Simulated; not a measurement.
# F2S2Tb2, r2SCAN +U with spin-orbit coupling: a self-consistent calculation at fixed positions

Program: an electronic-structure code (development build), plane waves with its own PAW datasets. The cell is a known structure type with other elements put in, then strained and with its atoms displaced. It was generated, and needn't be a real material.

## Input

Lengths are in Å, energies in eV and positions fractional. Keys for the starting density, mixing and convergence are left out.

```yaml
crystal:
  lattice:
    - [3.854121, 0.027858, 0.002422]
    - [0.027858, 3.914608, -0.000752]
    - [0.004406, -0.001367, 7.16591]
  atoms:
    - { symbol: F, position: [0.728782, 0.259442, 0.00807] }
    - { symbol: F, position: [0.25038, 0.748427, 0.979795] }
    - { symbol: S, position: [0.219574, 0.248632, 0.623729] }
    - { symbol: S, position: [0.69997, 0.771378, 0.374328] }
    - { symbol: Tb, position: [0.327298, 0.242055, 0.266861], spin: 6, spin_axis: [0.00061, -0.00019, 1.0] }
    - { symbol: Tb, position: [0.740335, 0.664862, 0.720158], spin: 6, spin_axis: [0.00061, -0.00019, 1.0] }
kpoints:
  mp_grid: { grid: [5, 5, 3], shift: [0.5, 0.0, 0.0] }
magnetization:
  noncollinear: true
  spin_orbit: true
scf:
  occupations: { method: gaussian, width: 0.0132 }
hamiltonian:
  pseudopotentials: { kind: paw_fr }
  xc: r2scan
  hubbard:
    projectors: all-electron-ortho-atomic
    sites: [{ species: Tb, l: f, u_eff: 2.54 }]
basis:
  ecutwfc: 500
```

## Result

- Free energy: -23316.4213 eV per cell, -3886.0702 eV per atom (its zero depends on the PAW datasets)
- Energy extrapolated to zero smearing: -23316.4213 eV per cell
- Valence electrons: 64
- k-points at the start of the run: 75
- Spin: spinor wavefunctions
- Total spin moment of the cell: about (0.0, 0.0, 11.9) μB

Electrons near each atom are the smooth valence density's integral over a sphere (radii in Å: F 0.96, S 1.32, Tb 1.40). The spheres may overlap, only waves up to 11 Å⁻¹ are summed, and the values aren't ionic charges. The spin moments are the program's own, under a smooth weight round each atom that overlaps its neighbours', so an atom can show some of a neighbour's spin and they needn't add up to the total.

| Atom | Electrons | Spin moment (x, y, z), μB |
|---|---|---|
| F 1 | 6.70 | 0.00, 0.00, 0.03 |
| F 2 | 6.68 | 0.00, 0.00, 0.00 |
| S 3 | 5.59 | 0.00, 0.00, 0.00 |
| S 4 | 5.64 | 0.00, 0.00, 0.01 |
| Tb 5 | 16.68 | 0.00, 0.00, 5.76 |
| Tb 6 | 16.65 | 0.00, 0.00, 5.76 |

Eigenvalues of the Hubbard occupation matrices (spin and orbital together):

- Tb 5 4f: 0.01 0.01 0.01 0.01 0.02 0.03 0.99 0.99 0.99 0.99 0.99 0.99 1.00 1.00
- Tb 6 4f: 0.01 0.01 0.01 0.01 0.02 0.03 0.99 0.99 0.99 0.99 0.99 0.99 1.00 1.00

Long-wave Fourier components of the smooth valence density, as its integral over the cell times exp(-iG·r), in electrons:

| h k l | d, Å | Re | Im |
|---|---|---|---|
| 0 0 1 | 7.166 | 1.15 | 0.28 |
| 0 1 0 | 3.914 | -6.17 | -1.88 |
| 1 0 0 | 3.854 | -8.44 | 1.32 |
| 0 0 2 | 3.583 | -12.7 | -1.10 |
| 0 1 -1 | 3.436 | 19.9 | 6.60 |
| 0 1 1 | 3.435 | -19.1 | -7.92 |
| 1 0 1 | 3.396 | -17.4 | 5.24 |
| 1 0 -1 | 3.392 | 18.0 | -7.37 |
| 1 1 0 | 2.766 | -12.8 | -1.95 |
| 1 -1 0 | 2.727 | 12.5 | -9.76 |
| 0 1 -2 | 2.643 | 4.55 | -0.76 |
| 0 1 2 | 2.642 | 3.59 | 4.04 |
| 1 0 2 | 2.626 | 8.24 | -2.42 |
| 1 0 -2 | 2.622 | 1.01 | 1.20 |

This state isn't known to be the ground state. An open f shell has many self-consistent states, and a run often ends in a higher one.
